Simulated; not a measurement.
# S2Ta3NaO6, r2SCAN: a self-consistent calculation at fixed positions

Program: an electronic-structure code (development build), plane waves with its own PAW datasets. The cell is a slab in vacuum. It was generated, and needn't be a real material.

## Input

Lengths are in Å, energies in eV and positions fractional. Keys for the starting density, mixing and convergence are left out.

```yaml
crystal:
  lattice:
    - [6.831209, 0.0, 0.0]
    - [0.010214, 5.441505, 0.0]
    - [0.0, 0.0, 20.67018285]
  atoms:
    - { symbol: S, position: [0.194051, 0.749693, 0.57558479] }
    - { symbol: S, position: [0.823775, 0.73316, 0.42597549] }
    - { symbol: Ta, position: [0.611401, 0.759159, 0.57472701] }
    - { symbol: Ta, position: [0.38573, 0.747607, 0.42499769] }
    - { symbol: Na, position: [0.49321, 0.254692, 0.50573389] }
    - { symbol: O, position: [0.296814, 0.546056, 0.54553951] }
    - { symbol: O, position: [0.274089, 0.960655, 0.53950456] }
    - { symbol: O, position: [0.294276, 0.257011, 0.41122036] }
    - { symbol: O, position: [0.704935, 0.535255, 0.46005401] }
    - { symbol: O, position: [0.719517, 0.970836, 0.44723752] }
    - { symbol: O, position: [0.716846, 0.252162, 0.58877964] }
    - { symbol: Ta, position: [0.995572, 0.241707, 0.49982099] }
kpoints:
  mp_grid: { grid: [3, 4, 1], shift: [0.5, 0.0, 0.0] }
magnetization:
  spin_polarized: false
scf:
  occupations: { method: fermi_dirac, width: 0.0987 }
  lower_state_search: "off"
hamiltonian:
  pseudopotentials: { kind: paw }
  xc: r2scan
efield:
  axis: 3
  dipole_correction: true
  amplitude: 0.166
basis:
  ecutwfc: 500
```

## Result

- Free energy: -36521.8718 eV per cell, -3043.4893 eV per atom (its zero depends on the PAW datasets)
- Energy extrapolated to zero smearing: -36521.6375 eV per cell
- Valence electrons: 96
- k-points at the start of the run: 7
- Spin: not polarised

Electrons near each atom are the smooth valence density's integral over a sphere (radii in Å: S 1.32, Ta 1.40, Na 1.40, O 0.95). The spheres may overlap, only waves up to 11 Å⁻¹ are summed, and the values aren't ionic charges.

| Atom | Electrons |
|---|---|
| S 1 | 7.74 |
| S 2 | 7.09 |
| Ta 3 | 10.57 |
| Ta 4 | 10.54 |
| Na 5 | 8.57 |
| O 6 | 5.99 |
| O 7 | 5.96 |
| O 8 | 5.39 |
| O 9 | 5.88 |
| O 10 | 5.84 |
| O 11 | 5.40 |
| Ta 12 | 10.50 |

Long-wave Fourier components of the smooth valence density, as its integral over the cell times exp(-iG·r), in electrons:

| h k l | d, Å | Re | Im |
|---|---|---|---|
| 0 0 1 | 20.670 | -87.9 | 0.00 |
| 0 0 2 | 10.335 | 66.3 | -0.10 |
| 0 0 3 | 6.890 | -38.2 | 0.34 |
| 1 0 0 | 6.831 | -17.9 | -0.28 |
| 1 0 1 | 6.486 | 13.6 | 0.03 |
| 1 0 -1 | 6.486 | 17.9 | 0.59 |
| 1 0 2 | 5.699 | -7.82 | 0.15 |
| 1 0 -2 | 5.699 | -12.7 | -0.98 |
| 0 1 0 | 5.441 | 0.01 | 4.76 |
| 0 1 1 | 5.262 | 0.10 | -3.05 |
| 0 1 -1 | 5.262 | -0.09 | -3.01 |
| 0 0 4 | 5.168 | 11.6 | -0.72 |
| 1 0 3 | 4.851 | 3.23 | -0.27 |
| 1 0 -3 | 4.851 | 2.86 | 1.45 |

This state isn't known to be the ground state.
